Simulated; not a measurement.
# Zn2Fe4O8, PBE: a self-consistent calculation at fixed positions

Program: an electronic-structure code (development build), plane waves with its own PAW datasets. The cell is strained, with displaced atoms. It was generated, and needn't be a real material.

## Input

Lengths are in Å, energies in eV and positions fractional. Keys for the starting density, mixing and convergence are left out.

```yaml
crystal:
  lattice:
    - [-0.121649, 4.331119, 4.336304]
    - [4.075836, 0.027539, 4.187116]
    - [4.095694, 4.201789, 0.007681]
  atoms:
    - { symbol: Zn, position: [0.997189, 0.00387, 0.995461] }
    - { symbol: Zn, position: [0.243107, 0.254268, 0.253045] }
    - { symbol: Fe, position: [0.635235, 0.62607, 0.6171] }
    - { symbol: Fe, position: [0.124951, 0.619446, 0.638039] }
    - { symbol: Fe, position: [0.620085, 0.629148, 0.118673] }
    - { symbol: Fe, position: [0.62936, 0.120054, 0.618555] }
    - { symbol: O, position: [0.362377, 0.386207, 0.37218] }
    - { symbol: O, position: [0.369464, 0.884714, 0.862777] }
    - { symbol: O, position: [0.38122, 0.376317, 0.875084] }
    - { symbol: O, position: [0.880803, 0.37023, 0.869152] }
    - { symbol: O, position: [0.871695, 0.380729, 0.374824] }
    - { symbol: O, position: [0.868106, 0.866801, 0.876707] }
    - { symbol: O, position: [0.380093, 0.876527, 0.369705] }
    - { symbol: O, position: [0.89113, 0.854267, 0.381755] }
kpoints:
  mp_grid: { grid: [4, 4, 4], shift: [0.5, 0.0, 0.5] }
magnetization:
  spin_polarized: false
scf:
  occupations: { method: fermi_dirac }
  lower_state_search: "off"
hamiltonian:
  pseudopotentials: { kind: paw }
  xc: pbe
basis:
  ecutwfc: 420
```

## Result

- Free energy: -29092.0101 eV per cell, -2078.0007 eV per atom (its zero depends on the PAW datasets)
- Energy extrapolated to zero smearing: -29091.6556 eV per cell
- Valence electrons: 136
- k-points at the start of the run: 32
- Spin: not polarised

Electrons near each atom are the smooth valence density's integral over a sphere (radii in Å: Zn 1.40, Fe 1.40, O 0.95). The spheres may overlap, only waves up to 11 Å⁻¹ are summed, and the values aren't ionic charges.

| Atom | Electrons |
|---|---|
| Zn 1 | 12.68 |
| Zn 2 | 12.81 |
| Fe 3 | 15.70 |
| Fe 4 | 15.69 |
| Fe 5 | 15.61 |
| Fe 6 | 15.56 |
| O 7 | 5.63 |
| O 8 | 5.60 |
| O 9 | 5.62 |
| O 10 | 5.66 |
| O 11 | 5.61 |
| O 12 | 5.63 |
| O 13 | 5.62 |
| O 14 | 5.63 |

Long-wave Fourier components of the smooth valence density, as the integral over the cell of the density times exp(-iG·r), in electrons:

| h k l | d, Å | Re | Im |
|---|---|---|---|
| 1 0 0 | 5.024 | -7.85 | 9.61 |
| 1 1 1 | 4.833 | -8.25 | -9.31 |
| 0 0 1 | 4.825 | -9.44 | 10.1 |
| 0 1 0 | 4.795 | -9.98 | 9.95 |
| 1 1 0 | 4.254 | -2.30 | -0.22 |
| 1 0 1 | 4.250 | -0.84 | 0.21 |
| 0 1 1 | 4.144 | -0.12 | 0.48 |
| 2 1 1 | 3.062 | 16.9 | 0.66 |
| 1 0 -1 | 3.019 | 16.7 | -2.03 |
| 1 -1 0 | 3.002 | 16.5 | 1.18 |
| 0 1 -1 | 2.953 | 16.5 | -0.37 |
| 1 1 2 | 2.933 | 16.4 | -0.67 |
| 1 2 1 | 2.921 | 16.5 | -1.31 |
| 2 1 0 | 2.615 | 22.2 | 22.1 |

This state isn't known to be the ground state. Spin polarisation was switched off, and a magnetic state may lie much lower.
